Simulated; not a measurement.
# Ni2Cs2F6, r2SCAN +U: a self-consistent calculation at fixed positions

Program: an electronic-structure code (development build), plane waves with its own PAW datasets. The cell matches entry 1527099 of the Crystallography Open Database, at 0.986 times its volume per atom.

## Input

Lengths are in Å, energies in eV and positions fractional. Keys for the starting density, mixing and convergence are left out.

```yaml
crystal:
  lattice:
    - [6.20571171, 0.0, 0.0]
    - [-3.10285585, 5.37429959, 0.0]
    - [0.0, 0.0, 5.19962214]
  atoms:
    - { symbol: Ni, position: [0.0, 0.0, 0.0], spin: 2.0 }
    - { symbol: Ni, position: [0.0, 0.0, 0.5], spin: 2.0 }
    - { symbol: Cs, position: [0.3333, 0.6667, 0.75] }
    - { symbol: Cs, position: [0.6666, 0.3333, 0.25] }
    - { symbol: F, position: [0.8569, 0.7138, 0.25] }
    - { symbol: F, position: [0.1431, 0.8569, 0.75] }
    - { symbol: F, position: [0.2862, 0.1431, 0.25] }
    - { symbol: F, position: [0.1431, 0.2862, 0.75] }
    - { symbol: F, position: [0.8569, 0.1431, 0.25] }
    - { symbol: F, position: [0.7138, 0.8569, 0.75] }
kpoints:
  mp_grid: { grid: [4, 4, 4], shift: [0.0, 0.0, 0.5] }
magnetization:
  spin_polarized: true
scf:
  occupations: { method: gaussian, width: 0.2505 }
hamiltonian:
  pseudopotentials: { kind: paw }
  xc: r2scan
  hubbard: { projectors: atomic, sites: [{ species: Ni, l: d, u_eff: 4.02 }] }
basis:
  ecutwfc: 500
```

## Result

- Free energy: -27915.1586 eV per cell, -2791.5159 eV per atom (its zero depends on the PAW datasets)
- Energy extrapolated to zero smearing: -27915.1586 eV per cell
- Valence electrons: 96
- k-points at the start of the run: 14
- Spin: collinear
- Total spin moment of the cell: about 4.0 μB

Electrons near each atom are the smooth valence density's integral over a sphere (radii in Å: Ni 1.38, Cs 1.40, F 0.96). The spheres may overlap, only waves up to 11 Å⁻¹ are summed, and the values aren't ionic charges. The spin moments are the program's own, from other spheres that don't overlap.

| Atom | Electrons | Spin moment, μB |
|---|---|---|
| Ni 1 | 17.67 | 1.73 |
| Ni 2 | 17.67 | 1.73 |
| Cs 3 | 7.27 | 0.01 |
| Cs 4 | 7.27 | 0.01 |
| F 5 | 6.86 | 0.06 |
| F 6 | 6.86 | 0.06 |
| F 7 | 6.86 | 0.06 |
| F 8 | 6.86 | 0.06 |
| F 9 | 6.86 | 0.06 |
| F 10 | 6.86 | 0.06 |

Long-wave Fourier components of the smooth valence density, as its integral over the cell times exp(-iG·r), in electrons:

| h k l | d, Å | Re | Im |
|---|---|---|---|
| 1 0 0 | 5.374 | 39.2 | 0.00 |
| 1 -1 0 | 5.374 | 39.2 | 0.00 |
| 0 1 0 | 5.374 | 39.2 | 0.00 |
| 1 0 1 | 3.737 | 14.8 | 0.00 |
| 1 0 -1 | 3.737 | -14.8 | 0.00 |
| 1 -1 1 | 3.737 | -14.8 | 0.00 |
| 1 -1 -1 | 3.737 | 14.8 | 0.00 |
| 0 1 1 | 3.737 | -14.8 | 0.00 |
| 0 1 -1 | 3.737 | 14.8 | 0.00 |
| 2 -1 0 | 3.103 | 24.7 | 0.00 |
| 1 1 0 | 3.103 | 24.7 | 0.00 |
| 1 -2 0 | 3.103 | 24.7 | 0.00 |
| 2 0 0 | 2.687 | 9.33 | 0.00 |
| 2 -2 0 | 2.687 | 9.33 | 0.00 |

This state isn't known to be the ground state.
